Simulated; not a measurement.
# Ag2Cd4Au2, a composed functional: a self-consistent calculation at fixed positions

Program: an electronic-structure code (development build), plane waves with its own PAW datasets. The cell is strained, with displaced atoms. It was generated, and needn't be a real material.

## Input

Lengths are in Å, energies in eV and positions fractional. Keys for the starting density, mixing and convergence are left out.

```yaml
crystal:
  lattice:
    - [-3.317562, -0.072366, 3.344725]
    - [3.293117, -0.007559, 3.320279]
    - [0.064806, 6.672185, -0.079925]
  atoms:
    - { symbol: Ag, position: [0.969294, 0.97527, 0.99841] }
    - { symbol: Ag, position: [0.450326, 0.537795, 0.504191] }
    - { symbol: Cd, position: [0.955874, 0.495631, 0.250287] }
    - { symbol: Cd, position: [0.507688, 0.027294, 0.729061] }
    - { symbol: Cd, position: [0.010512, 0.488075, 0.755441] }
    - { symbol: Cd, position: [0.547605, 0.020792, 0.283784] }
    - { symbol: Au, position: [0.041642, 0.03582, 0.494239] }
    - { symbol: Au, position: [0.461251, 0.50819, 0.975585] }
kpoints:
  mp_grid: { grid: [4, 4, 3], shift: [0.5, 0.5, 0.5] }
magnetization:
  spin_polarized: false
scf:
  occupations: { method: fermi_dirac, width: 0.0806 }
  lower_state_search: "off"
hamiltonian:
  pseudopotentials: { kind: paw }
  xc: { exchange: { slater: 0.23, rpbe: 0.77 }, correlation: lyp }
basis:
  ecutwfc: 420
```

## Result

- Free energy: -74073.5845 eV per cell, -9259.1981 eV per atom (its zero depends on the PAW datasets)
- Energy extrapolated to zero smearing: -74073.5744 eV per cell
- Valence electrons: 156
- k-points at the start of the run: 24
- Spin: not polarised

Electrons near each atom are the smooth valence density's integral over a sphere (radii in Å: Ag 1.40, Cd 1.40, Au 1.40). The spheres may overlap, only waves up to 11 Å⁻¹ are summed, and the values aren't ionic charges.

| Atom | Electrons |
|---|---|
| Ag 1 | 18.10 |
| Ag 2 | 18.19 |
| Cd 3 | 18.83 |
| Cd 4 | 18.90 |
| Cd 5 | 18.93 |
| Cd 6 | 18.87 |
| Au 7 | 17.98 |
| Au 8 | 17.89 |

Long-wave Fourier components of the smooth valence density, as its integral over the cell times exp(-iG·r), in electrons:

| h k l | d, Å | Re | Im |
|---|---|---|---|
| 0 0 1 | 6.670 | -5.80 | 2.86 |
| 1 0 0 | 4.709 | 0.48 | -0.35 |
| 0 1 0 | 4.676 | -0.45 | -3.19 |
| 1 0 -1 | 3.904 | -2.54 | 9.67 |
| 0 1 -1 | 3.834 | -5.55 | 6.08 |
| 0 1 1 | 3.824 | -3.46 | 0.69 |
| 1 0 1 | 3.792 | 16.3 | 3.34 |
| 0 0 2 | 3.335 | -3.65 | 7.58 |
| 1 1 0 | 3.332 | -5.07 | 6.81 |
| 1 -1 0 | 3.305 | -6.49 | 9.92 |
| 1 1 -1 | 3.009 | 6.14 | 9.41 |
| 1 -1 -1 | 2.984 | 7.42 | -3.66 |
| 1 1 1 | 2.953 | 2.18 | 9.57 |
| 1 -1 1 | 2.939 | 3.22 | -1.36 |

This state isn't known to be the ground state.
